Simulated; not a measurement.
# TiCs2Cl6TeNa2, a composed functional: a self-consistent calculation at fixed positions

Program: an electronic-structure code (development build), plane waves with its own PAW datasets. The cell is a stack of two films. It was generated, and needn't be a real material.

## Input

Lengths are in Å, energies in eV and positions fractional. Keys for the starting density, mixing and convergence are left out.

```yaml
crystal:
  lattice:
    - [5.984951, -0.003112, 0.006258]
    - [2.995171, -5.198744, -0.010319]
    - [0.01182, 0.029327, 11.334948]
  atoms:
    - { symbol: Ti, position: [0.332264, 0.82545, 0.334864] }
    - { symbol: Cs, position: [0.695357, 0.173187, 0.50419] }
    - { symbol: Cs, position: [0.028937, 0.472993, 0.176308] }
    - { symbol: Cl, position: [0.656216, 0.625884, 0.479113] }
    - { symbol: Cl, position: [0.20173, 0.09015, 0.493675] }
    - { symbol: Cl, position: [0.999848, 0.947786, 0.174458] }
    - { symbol: Cl, position: [0.493404, 0.497503, 0.162805] }
    - { symbol: Cl, position: [0.464615, 0.964467, 0.191976] }
    - { symbol: Cl, position: [0.203066, 0.643136, 0.51264] }
    - { symbol: Te, position: [0.876246, 0.107879, 0.860339] }
    - { symbol: Na, position: [0.205706, 0.435606, 0.917082] }
    - { symbol: Na, position: [0.547689, 0.749874, 0.773493] }
kpoints:
  mp_grid: { grid: [4, 4, 2], shift: [0.0, 0.0, 0.0] }
magnetization:
  spin_polarized: false
scf:
  occupations: { method: methfessel_paxton, width: 0.2053 }
  lower_state_search: "off"
hamiltonian:
  pseudopotentials: { kind: paw }
  xc: { exchange: r2scan, correlation: pbesol }
basis:
  ecutwfc: 500
```

## Result

- Free energy: -30417.3359 eV per cell, -2534.7780 eV per atom (its zero depends on the PAW datasets)
- Energy extrapolated to zero smearing: -30417.3490 eV per cell
- Valence electrons: 106
- k-points at the start of the run: 20
- Spin: not polarised

Electrons near each atom are the smooth valence density's integral over a sphere (radii in Å: Ti 1.40, Cs 1.40, Cl 1.28, Te 1.40, Na 1.40). The spheres may overlap, only waves up to 11 Å⁻¹ are summed, and the values aren't ionic charges.

| Atom | Electrons |
|---|---|
| Ti 1 | 11.00 |
| Cs 2 | 6.85 |
| Cs 3 | 6.83 |
| Cl 4 | 6.40 |
| Cl 5 | 6.37 |
| Cl 6 | 6.32 |
| Cl 7 | 6.33 |
| Cl 8 | 6.39 |
| Cl 9 | 6.35 |
| Te 10 | 14.05 |
| Na 11 | 8.11 |
| Na 12 | 8.08 |

Long-wave Fourier components of the smooth valence density, as its integral over the cell times exp(-iG·r), in electrons:

| h k l | d, Å | Re | Im |
|---|---|---|---|
| 0 0 1 | 11.335 | -2.79 | -10.8 |
| 0 0 2 | 5.667 | -1.46 | 13.0 |
| 0 1 0 | 5.197 | 6.94 | 6.90 |
| 1 1 0 | 5.189 | 16.1 | -10.1 |
| 1 0 0 | 5.184 | -1.84 | -7.09 |
| 0 1 -1 | 4.734 | -12.1 | -11.1 |
| 1 0 1 | 4.722 | -3.16 | 8.52 |
| 1 1 -1 | 4.719 | 2.82 | 8.92 |
| 1 1 1 | 4.717 | -7.28 | 12.4 |
| 0 1 1 | 4.715 | 6.25 | -9.46 |
| 1 0 -1 | 4.707 | 24.6 | -1.61 |
| 0 1 -2 | 3.840 | -9.91 | -18.6 |
| 1 0 2 | 3.834 | 8.12 | 0.08 |
| 1 1 -2 | 3.829 | -4.72 | 3.16 |

This state isn't known to be the ground state.
